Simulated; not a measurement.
# SnGa2N2H4, PBE: a self-consistent calculation at fixed positions

Program: an electronic-structure code (development build), plane waves with its own PAW datasets. The cell is a known structure type with other elements put in, at an estimated volume. It was generated, and needn't be a real material.

## Input

Lengths are in Å, energies in eV and positions fractional. Keys for the starting density, mixing and convergence are left out.

```yaml
crystal:
  lattice:
    - [0.0, 3.424838, 0.0]
    - [5.636373, -1.712419, 0.0]
    - [1.439163, 0.0, -5.11555]
  atoms:
    - { symbol: Sn, position: [0.0, 0.0, 0.0] }
    - { symbol: Ga, position: [0.8812, 0.7624, 0.7537] }
    - { symbol: Ga, position: [0.1188, 0.2376, 0.2463] }
    - { symbol: "N", position: [0.6067, 0.2134, 0.7706] }
    - { symbol: "N", position: [0.3933, 0.7866, 0.2294] }
    - { symbol: H, position: [0.61, 0.22, 0.566] }
    - { symbol: H, position: [0.39, 0.78, 0.434] }
    - { symbol: H, position: [0.701, 0.402, 0.7762] }
    - { symbol: H, position: [0.299, 0.598, 0.2238] }
kpoints:
  mp_grid: { grid: [6, 4, 4], shift: [0.5, 0.0, 0.5] }
magnetization:
  spin_polarized: false
scf:
  occupations: { method: cold, width: 0.1734 }
  lower_state_search: "off"
hamiltonian:
  pseudopotentials: { kind: paw }
  xc: pbe
basis:
  ecutwfc: 420
```

## Result

- Free energy: -14414.6399 eV per cell, -1601.6267 eV per atom (its zero depends on the PAW datasets)
- Energy extrapolated to zero smearing: -14414.6406 eV per cell
- Valence electrons: 54
- k-points at the start of the run: 48
- Spin: not polarised

Electrons near each atom are the smooth valence density's integral over a sphere (radii in Å: Sn 1.40, Ga 1.40, N 1.02, H 0.66). The spheres may overlap, only waves up to 11 Å⁻¹ are summed, and the values aren't ionic charges.

| Atom | Electrons |
|---|---|
| Sn 1 | 13.04 |
| Ga 2 | 12.26 |
| Ga 3 | 12.26 |
| N 4 | 5.16 |
| N 5 | 5.16 |
| H 6 | 0.87 |
| H 7 | 0.87 |
| H 8 | 0.90 |
| H 9 | 0.90 |

Long-wave Fourier components of the smooth valence density, as its integral over the cell times exp(-iG·r), in electrons:

| h k l | d, Å | Re | Im |
|---|---|---|---|
| 0 1 0 | 5.426 | 14.2 | 0.00 |
| 0 0 1 | 5.116 | 11.7 | 0.00 |
| 0 1 1 | 4.357 | -1.38 | 0.00 |
| 0 1 -1 | 3.302 | 19.4 | 0.00 |
| 1 0 0 | 3.266 | 15.6 | 0.00 |
| 1 -1 0 | 3.266 | 15.6 | 0.00 |
| 1 0 1 | 2.861 | -9.10 | 0.00 |
| 1 -1 -1 | 2.861 | -9.10 | 0.00 |
| 0 2 1 | 2.721 | 6.49 | 0.00 |
| 0 2 0 | 2.713 | -15.8 | 0.00 |
| 1 0 -1 | 2.656 | 24.2 | 0.00 |
| 1 -1 1 | 2.656 | 24.2 | 0.00 |
| 0 1 2 | 2.601 | 5.48 | 0.00 |
| 0 0 2 | 2.558 | -15.6 | 0.00 |

This state isn't known to be the ground state.
